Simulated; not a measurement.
# In4O8Cd2Si, r2SCAN: a self-consistent calculation at fixed positions

Program: an electronic-structure code (development build), plane waves with its own PAW datasets. The cell is a crystal's, with a point defect. It was generated, and needn't be a real material.

## Input

Lengths are in Å, energies in eV and positions fractional. Keys for the starting density, mixing and convergence are left out.

```yaml
crystal:
  lattice:
    - [0.192232, 4.697316, 4.656187]
    - [4.780474, 0.078747, 4.769672]
    - [4.614114, 4.64444, 0.245107]
  atoms:
    - { symbol: In, position: [0.624508, 0.626107, 0.629861] }
    - { symbol: In, position: [0.128969, 0.624142, 0.625386] }
    - { symbol: In, position: [0.629134, 0.622957, 0.119663] }
    - { symbol: In, position: [0.623415, 0.124835, 0.630329] }
    - { symbol: O, position: [0.861718, 0.861988, 0.874826] }
    - { symbol: O, position: [0.850726, 0.38495, 0.378853] }
    - { symbol: O, position: [0.861324, 0.868802, 0.400875] }
    - { symbol: O, position: [0.388445, 0.849756, 0.382297] }
    - { symbol: O, position: [0.402362, 0.868043, 0.867653] }
    - { symbol: O, position: [0.390048, 0.376619, 0.383135] }
    - { symbol: O, position: [0.856979, 0.405456, 0.868911] }
    - { symbol: O, position: [0.377699, 0.389916, 0.854392] }
    - { symbol: Cd, position: [0.995044, 0.000406, 0.99962] }
    - { symbol: Cd, position: [0.244316, 0.250848, 0.263904] }
    - { symbol: Si, position: [0.915092, 0.239848, 0.226779] }
kpoints:
  mp_grid: { grid: [4, 4, 4], shift: [0.0, 0.0, 0.5] }
magnetization:
  spin_polarized: false
scf:
  occupations: { method: fermi_dirac }
  lower_state_search: "off"
hamiltonian:
  pseudopotentials: { kind: paw }
  xc: r2scan
basis:
  ecutwfc: 500
```

## Result

- Free energy: -44163.7686 eV per cell, -2944.2512 eV per atom (its zero depends on the PAW datasets)
- Energy extrapolated to zero smearing: -44163.7120 eV per cell
- Valence electrons: 144
- k-points at the start of the run: 32
- Spin: not polarised

Electrons near each atom are the smooth valence density's integral over a sphere (radii in Å: In 1.40, O 0.95, Cd 1.40, Si 1.40). The spheres may overlap, only waves up to 11 Å⁻¹ are summed, and the values aren't ionic charges.

| Atom | Electrons |
|---|---|
| In 1 | 11.52 |
| In 2 | 11.51 |
| In 3 | 11.83 |
| In 4 | 11.76 |
| O 5 | 5.69 |
| O 6 | 6.05 |
| O 7 | 5.73 |
| O 8 | 5.67 |
| O 9 | 5.71 |
| O 10 | 5.68 |
| O 11 | 5.73 |
| O 12 | 5.69 |
| Cd 13 | 19.00 |
| Cd 14 | 19.08 |
| Si 15 | 5.66 |

Long-wave Fourier components of the smooth valence density, as its integral over the cell times exp(-iG·r), in electrons:

| h k l | d, Å | Re | Im |
|---|---|---|---|
| 1 1 1 | 5.518 | -0.92 | -1.46 |
| 0 1 0 | 5.395 | -0.08 | -2.45 |
| 1 0 0 | 5.218 | 1.90 | 2.27 |
| 0 0 1 | 5.138 | 0.21 | -2.20 |
| 1 0 1 | 4.630 | 1.59 | -0.45 |
| 0 1 1 | 4.591 | -3.50 | 0.99 |
| 1 1 0 | 4.579 | 0.59 | -1.93 |
| 1 2 1 | 3.376 | 28.0 | 0.50 |
| 2 1 1 | 3.303 | 28.6 | 0.27 |
| 1 1 2 | 3.266 | 27.3 | -0.83 |
| 1 -1 0 | 3.253 | 28.3 | 2.09 |
| 0 1 -1 | 3.211 | 29.8 | 1.75 |
| 1 0 -1 | 3.123 | 27.4 | 4.44 |
| 2 2 1 | 2.849 | 20.9 | -22.1 |

This state isn't known to be the ground state.
